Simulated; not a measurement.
# Sc2AlO2C2, PBE: a self-consistent calculation at fixed positions

Program: an electronic-structure code (development build), plane waves with its own PAW datasets. The cell is a crystal's, with a point defect. It was generated, and needn't be a real material.

## Input

Lengths are in Å, energies in eV and positions fractional. Keys for the starting density, mixing and convergence are left out.

```yaml
crystal:
  lattice:
    - [1.635951, 2.837513, 0.013213]
    - [-1.64059, 2.840192, 0.005692]
    - [0.024707, -1.858957, 10.06838]
  atoms:
    - { symbol: Sc, position: [0.913728, 0.080122, 0.999739] }
    - { symbol: Sc, position: [0.512523, 0.519809, 0.502445] }
    - { symbol: Al, position: [0.76867, 0.746292, 0.225815] }
    - { symbol: O, position: [0.183638, 0.201534, 0.598097] }
    - { symbol: O, position: [0.776417, 0.813462, 0.432138] }
    - { symbol: C, position: [0.611477, 0.577936, 0.853982] }
    - { symbol: C, position: [0.416587, 0.387462, 0.158373] }
kpoints:
  mp_grid: { grid: [6, 6, 2], shift: [0.5, 0.5, 0.5] }
magnetization:
  spin_polarized: false
scf:
  occupations: { method: fermi_dirac }
  lower_state_search: "off"
hamiltonian:
  pseudopotentials: { kind: paw }
  xc: pbe
total_charge: 1
basis:
  ecutwfc: 420
```

## Result

- Free energy: -6452.5117 eV per cell, -921.7874 eV per atom (its zero depends on the PAW datasets)
- Energy extrapolated to zero smearing: -6452.4100 eV per cell
- Valence electrons: 44
- k-points at the start of the run: 36
- Spin: not polarised

Electrons near each atom are the smooth valence density's integral over a sphere (radii in Å: Sc 1.40, Al 1.40, O 0.95, C 1.06). The spheres may overlap, only waves up to 11 Å⁻¹ are summed, and the values aren't ionic charges.

| Atom | Electrons |
|---|---|
| Sc 1 | 9.69 |
| Sc 2 | 10.32 |
| Al 3 | 2.65 |
| O 4 | 5.51 |
| O 5 | 5.76 |
| C 6 | 3.07 |
| C 7 | 3.82 |

Long-wave Fourier components of the smooth valence density, as its integral over the cell times exp(-iG·r), in electrons:

| h k l | d, Å | Re | Im |
|---|---|---|---|
| 0 0 1 | 10.074 | -5.37 | -1.55 |
| 0 0 2 | 5.037 | 18.9 | -1.92 |
| 0 0 3 | 3.358 | -5.45 | 1.38 |
| 0 1 0 | 2.827 | -1.23 | -2.50 |
| 1 0 0 | 2.825 | -1.85 | 4.47 |
| 1 1 -1 | 2.825 | 1.04 | 1.65 |
| 1 1 0 | 2.793 | 6.05 | -1.09 |
| 0 1 -1 | 2.791 | 4.10 | -4.24 |
| 1 0 -1 | 2.784 | 4.56 | 1.04 |
| 1 0 1 | 2.661 | 8.92 | 3.09 |
| 0 1 1 | 2.658 | 8.51 | -3.84 |
| 1 1 -2 | 2.652 | 8.40 | -1.02 |
| 1 1 1 | 2.576 | 11.6 | 1.42 |
| 0 1 -2 | 2.571 | 9.94 | -0.70 |

This state isn't known to be the ground state.
